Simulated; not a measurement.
# SeHg, r2SCAN: a self-consistent calculation at fixed positions

Program: an electronic-structure code (development build), plane waves with its own PAW datasets. The cell is a known structure type with other elements put in, at an estimated volume, with no exact symmetry. It was generated, and needn't be a real material.

## Input

Lengths are in Å, energies in eV and positions fractional. Keys for the starting density, mixing and convergence are left out.

```yaml
crystal:
  lattice:
    - [0.00591465, 2.87252705, 2.90323664]
    - [2.90671295, -0.03057909, 2.93973138]
    - [2.95829848, 2.96060732, -0.08216461]
  atoms:
    - { symbol: Se, position: [0.237943, 0.280302, 0.224654] }
    - { symbol: Hg, position: [0.927278, 0.051519, 0.020908] }
kpoints:
  mp_grid: { grid: [5, 5, 5], shift: [0.0, 0.5, 0.0] }
magnetization:
  spin_polarized: false
scf:
  occupations: { method: fermi_dirac }
  lower_state_search: "off"
hamiltonian:
  pseudopotentials: { kind: paw }
  xc: r2scan
basis:
  ecutwfc: 500
```

## Result

- Free energy: -19305.8934 eV per cell, -9652.9467 eV per atom (its zero depends on the PAW datasets)
- Energy extrapolated to zero smearing: -19305.8933 eV per cell
- Valence electrons: 36
- k-points at the start of the run: 63
- Spin: not polarised

Electrons near each atom are the smooth valence density's integral over a sphere (radii in Å: Se 1.40, Hg 1.40). The spheres may overlap, only waves up to 11 Å⁻¹ are summed, and the values aren't ionic charges.

| Atom | Electrons |
|---|---|
| Se 1 | 15.34 |
| Hg 2 | 18.82 |

Long-wave Fourier components of the smooth valence density, as the integral over the cell of the density times exp(-iG·r), in electrons:

| h k l | d, Å | Re | Im |
|---|---|---|---|
| 0 0 1 | 3.481 | 15.7 | -13.6 |
| 0 1 0 | 3.401 | 10.8 | -15.9 |
| 1 1 1 | 3.355 | 13.1 | 11.7 |
| 1 0 0 | 3.345 | 13.0 | -5.63 |
| 1 1 0 | 2.961 | 1.51 | 2.89 |
| 1 0 1 | 2.930 | 1.17 | 1.43 |
| 0 1 1 | 2.929 | 0.27 | -5.07 |
| 0 1 -1 | 2.125 | 16.1 | -4.43 |
| 1 0 -1 | 2.098 | 15.1 | 4.03 |
| 1 1 2 | 2.091 | 16.2 | 0.53 |
| 1 2 1 | 2.067 | 15.7 | -3.77 |
| 1 -1 0 | 2.052 | 13.4 | 7.85 |
| 2 1 1 | 2.042 | 15.1 | 4.55 |
| 1 1 -1 | 1.813 | 4.43 | -4.99 |

This state isn't known to be the ground state.
